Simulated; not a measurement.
# LuNaS2, PBE: a self-consistent calculation at fixed positions

Program: an electronic-structure code (development build), plane waves with its own PAW datasets. The cell is strained, with displaced atoms. It was generated, and needn't be a real material.

## Input

Lengths are in Å, energies in eV and positions fractional. Keys for the starting density, mixing and convergence are left out.

```yaml
crystal:
  lattice:
    - [3.897195, 0.015147, -0.009914]
    - [-1.93548, 3.272168, 0.028404]
    - [-0.025604, -2.140449, 6.513637]
  atoms:
    - { symbol: Lu, position: [0.462306, 0.004994, 0.51743] }
    - { symbol: Na, position: [0.004953, 0.052429, 0.989436] }
    - { symbol: S, position: [0.227247, 0.534596, 0.738914] }
    - { symbol: S, position: [0.723834, 0.436153, 0.230677] }
kpoints:
  mp_grid: { grid: [5, 6, 3], shift: [0.5, 0.5, 0.0] }
magnetization:
  spin_polarized: false
scf:
  occupations: { method: gaussian, width: 0.0236 }
  lower_state_search: "off"
hamiltonian:
  pseudopotentials: { kind: paw }
  xc: pbe
basis:
  ecutwfc: 420
```

## Result

- Free energy: -18029.4902 eV per cell, -4507.3725 eV per atom (its zero depends on the PAW datasets)
- Energy extrapolated to zero smearing: -18029.4902 eV per cell
- Valence electrons: 46
- k-points at the start of the run: 45
- Spin: not polarised

Electrons near each atom are the smooth valence density's integral over a sphere (radii in Å: Lu 1.40, Na 1.40, S 1.32). The spheres may overlap, only waves up to 11 Å⁻¹ are summed, and the values aren't ionic charges.

| Atom | Electrons |
|---|---|
| Lu 1 | 22.84 |
| Na 2 | 8.43 |
| S 3 | 5.50 |
| S 4 | 5.34 |

Long-wave Fourier components of the smooth valence density, as its integral over the cell times exp(-iG·r), in electrons:

| h k l | d, Å | Re | Im |
|---|---|---|---|
| 0 0 1 | 6.529 | -13.9 | 2.94 |
| 1 0 0 | 3.315 | -10.7 | -4.50 |
| 1 -1 0 | 3.298 | -12.7 | -2.85 |
| 0 0 2 | 3.264 | 18.3 | -4.20 |
| 0 1 -1 | 3.227 | -9.71 | -4.03 |
| 1 0 -1 | 3.177 | 17.5 | 5.02 |
| 1 -1 1 | 3.149 | 18.2 | 4.33 |
| 0 1 0 | 3.123 | 18.5 | -3.26 |
| 1 0 1 | 2.775 | 27.2 | 3.44 |
| 1 -1 -1 | 2.774 | 25.9 | 7.39 |
| 0 1 -2 | 2.707 | 25.6 | -0.28 |
| 1 0 -2 | 2.548 | -7.85 | -7.81 |
| 0 1 1 | 2.532 | -10.5 | 0.32 |
| 1 -1 2 | 2.526 | -8.80 | 2.04 |

This state isn't known to be the ground state.
